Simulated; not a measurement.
# Zr2Te2Ge2, BLYP: a self-consistent calculation at fixed positions

Program: an electronic-structure code (development build), plane waves with its own PAW datasets. The cell is a known structure type with other elements put in, at an estimated volume. It was generated, and needn't be a real material.

## Input

Lengths are in Å, energies in eV and positions fractional. Keys for the starting density, mixing and convergence are left out.

```yaml
crystal:
  lattice:
    - [3.805385, 0.0, 0.0]
    - [0.0, 3.805385, 0.0]
    - [0.0, 0.0, 8.35808]
  atoms:
    - { symbol: Zr, position: [0.0, 0.5, 0.241] }
    - { symbol: Zr, position: [0.5, 0.0, 0.759] }
    - { symbol: Te, position: [0.0, 0.5, 0.62] }
    - { symbol: Te, position: [0.5, 0.0, 0.38] }
    - { symbol: Ge, position: [0.0, 0.0, 0.0] }
    - { symbol: Ge, position: [0.5, 0.5, 0.0] }
kpoints:
  mp_grid: { grid: [5, 5, 2], shift: [0.0, 0.0, 0.5] }
magnetization:
  spin_polarized: false
scf:
  occupations: { method: fermi_dirac }
  lower_state_search: "off"
hamiltonian:
  pseudopotentials: { kind: paw }
  xc: blyp
basis:
  ecutwfc: 420
```

## Result

- Free energy: -31000.7483 eV per cell, -5166.7914 eV per atom (its zero depends on the PAW datasets)
- Energy extrapolated to zero smearing: -31000.7094 eV per cell
- Valence electrons: 84
- k-points at the start of the run: 6
- Spin: not polarised

Electrons near each atom are the smooth valence density's integral over a sphere (radii in Å: Zr 1.40, Te 1.40, Ge 1.40). The spheres may overlap, only waves up to 11 Å⁻¹ are summed, and the values aren't ionic charges.

| Atom | Electrons |
|---|---|
| Zr 1 | 10.19 |
| Zr 2 | 10.19 |
| Te 3 | 14.38 |
| Te 4 | 14.38 |
| Ge 5 | 13.26 |
| Ge 6 | 13.26 |

Long-wave Fourier components of the smooth valence density, as its integral over the cell times exp(-iG·r), in electrons:

| h k l | d, Å | Re | Im |
|---|---|---|---|
| 0 0 1 | 8.358 | 6.16 | 0.00 |
| 0 0 2 | 4.179 | 8.14 | 0.00 |
| 0 1 1 | 3.463 | 0.00 | -0.65 |
| 0 1 -1 | 3.463 | 0.00 | 0.65 |
| 1 0 1 | 3.463 | 0.00 | 0.65 |
| 1 0 -1 | 3.463 | 0.00 | -0.65 |
| 0 1 2 | 2.814 | 0.00 | 19.1 |
| 0 1 -2 | 2.814 | 0.00 | -19.1 |
| 1 0 2 | 2.814 | 0.00 | -19.1 |
| 1 0 -2 | 2.814 | 0.00 | 19.1 |
| 0 0 3 | 2.786 | 27.8 | 0.00 |
| 1 1 0 | 2.691 | -9.16 | 0.00 |
| 1 -1 0 | 2.691 | -9.16 | 0.00 |
| 1 1 1 | 2.561 | 28.9 | 0.00 |

This state isn't known to be the ground state.
